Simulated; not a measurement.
# Mg6Fe2, revPBE: a self-consistent calculation at fixed positions

Program: an electronic-structure code (development build), plane waves with its own PAW datasets. The cell is a known structure type with other elements put in, then strained and with its atoms displaced. It was generated, and needn't be a real material.

## Input

Lengths are in Å, energies in eV and positions fractional. Keys for the starting density, mixing and convergence are left out.

```yaml
crystal:
  lattice:
    - [4.382577, -0.02277, -0.025856]
    - [-2.211008, 3.915525, 0.084418]
    - [-0.046773, 0.14933, 8.15862]
  atoms:
    - { symbol: Mg, position: [0.329586, 0.668839, 0.580017] }
    - { symbol: Mg, position: [0.664921, 0.313255, 0.091365] }
    - { symbol: Mg, position: [0.324257, 0.665538, 0.918094] }
    - { symbol: Mg, position: [0.659267, 0.290306, 0.410966] }
    - { symbol: Mg, position: [0.03194, 0.024073, 0.253762] }
    - { symbol: Mg, position: [0.034367, 0.004174, 0.760068] }
    - { symbol: Fe, position: [0.361313, 0.67938, 0.263735] }
    - { symbol: Fe, position: [0.628058, 0.335629, 0.738888] }
kpoints:
  mp_grid: { grid: [5, 5, 3], shift: [0.5, 0.0, 0.5] }
magnetization:
  spin_polarized: false
scf:
  occupations: { method: fermi_dirac, width: 0.0402 }
  lower_state_search: "off"
hamiltonian:
  pseudopotentials: { kind: paw }
  xc: revpbe
basis:
  ecutwfc: 420
```

## Result

- Free energy: -20518.7440 eV per cell, -2564.8430 eV per atom (its zero depends on the PAW datasets)
- Energy extrapolated to zero smearing: -20518.7214 eV per cell
- Valence electrons: 92
- k-points at the start of the run: 38
- Spin: not polarised

Electrons near each atom are the smooth valence density's integral over a sphere (radii in Å: Mg 1.40, Fe 1.40). The spheres may overlap, only waves up to 11 Å⁻¹ are summed, and the values aren't ionic charges.

| Atom | Electrons |
|---|---|
| Mg 1 | 9.14 |
| Mg 2 | 9.09 |
| Mg 3 | 9.07 |
| Mg 4 | 9.18 |
| Mg 5 | 9.23 |
| Mg 6 | 9.25 |
| Fe 7 | 15.63 |
| Fe 8 | 15.61 |

Long-wave Fourier components of the smooth valence density, as its integral over the cell times exp(-iG·r), in electrons:

| h k l | d, Å | Re | Im |
|---|---|---|---|
| 0 0 1 | 8.154 | -2.15 | -0.94 |
| 0 0 2 | 4.077 | -27.0 | 1.85 |
| 0 1 0 | 3.902 | -9.46 | -2.05 |
| 1 -1 0 | 3.837 | -11.7 | -1.43 |
| 1 0 0 | 3.805 | -17.6 | -4.41 |
| 0 1 1 | 3.571 | 7.16 | -2.05 |
| 1 -1 -1 | 3.510 | -10.4 | -3.73 |
| 0 1 -1 | 3.471 | -6.55 | 2.08 |
| 1 0 1 | 3.458 | -2.75 | 0.29 |
| 1 0 -1 | 3.438 | 6.75 | -0.01 |
| 1 -1 1 | 3.435 | 13.2 | 2.28 |
| 0 1 2 | 2.872 | -11.7 | 3.50 |
| 1 -1 -2 | 2.834 | -10.3 | 3.74 |
| 1 0 2 | 2.793 | -2.12 | 2.85 |

This state isn't known to be the ground state.
